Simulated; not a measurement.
# K2S2Rb2, PBE: a self-consistent calculation at fixed positions

Program: an electronic-structure code (development build), plane waves with its own PAW datasets. The cell is a known structure type with other elements put in, at an estimated volume, with no exact symmetry. It was generated, and needn't be a real material.

## Input

Lengths are in Å, energies in eV and positions fractional. Keys for the starting density, mixing and convergence are left out.

```yaml
crystal:
  lattice:
    - [4.70906505, 0.01120994, -0.0018461]
    - [0.01120994, 4.79216914, -0.0015962]
    - [-0.00302744, -0.00261852, 8.00771924]
  atoms:
    - { symbol: K, position: [0.958615, 0.024516, 0.001122] }
    - { symbol: K, position: [0.52268, 0.538789, 0.038799] }
    - { symbol: S, position: [0.00088, 0.443726, 0.195313] }
    - { symbol: S, position: [0.556878, 0.949931, 0.826718] }
    - { symbol: Rb, position: [0.987201, 0.588339, 0.663931] }
    - { symbol: Rb, position: [0.542835, 0.044632, 0.352007] }
kpoints:
  mp_grid: { grid: [4, 4, 3], shift: [0.0, 0.5, 0.5] }
magnetization:
  spin_polarized: false
scf:
  occupations: { method: fermi_dirac }
  lower_state_search: "off"
hamiltonian:
  pseudopotentials: { kind: paw }
  xc: pbe
basis:
  ecutwfc: 420
```

## Result

- Free energy: -11417.4466 eV per cell, -1902.9078 eV per atom (its zero depends on the PAW datasets)
- Energy extrapolated to zero smearing: -11417.4466 eV per cell
- Valence electrons: 48
- k-points at the start of the run: 24
- Spin: not polarised

Electrons near each atom are the smooth valence density's integral over a sphere (radii in Å: K 1.40, S 1.32, Rb 1.40). The spheres may overlap, only waves up to 11 Å⁻¹ are summed, and the values aren't ionic charges.

| Atom | Electrons |
|---|---|
| K 1 | 8.18 |
| K 2 | 8.09 |
| S 3 | 5.40 |
| S 4 | 5.43 |
| Rb 5 | 7.48 |
| Rb 6 | 7.47 |

Long-wave Fourier components of the smooth valence density, as the integral over the cell of the density times exp(-iG·r), in electrons:

| h k l | d, Å | Re | Im |
|---|---|---|---|
| 0 0 1 | 8.008 | 11.8 | -1.87 |
| 0 1 0 | 4.792 | 0.88 | 2.02 |
| 1 0 0 | 4.709 | 0.35 | 6.45 |
| 0 1 -1 | 4.113 | 6.07 | -0.16 |
| 0 1 1 | 4.111 | -5.95 | 0.21 |
| 1 0 -1 | 4.061 | 0.25 | -1.22 |
| 1 0 1 | 4.058 | -0.28 | 5.26 |
| 0 0 2 | 4.004 | 1.98 | -1.84 |
| 1 1 0 | 3.367 | -3.97 | 2.18 |
| 1 -1 0 | 3.351 | -3.55 | 3.08 |
| 1 1 -1 | 3.105 | 13.3 | -2.46 |
| 1 1 1 | 3.103 | 10.5 | -5.57 |
| 1 -1 -1 | 3.091 | 10.7 | 5.37 |
| 1 -1 1 | 3.091 | 14.0 | 4.80 |

This state isn't known to be the ground state.
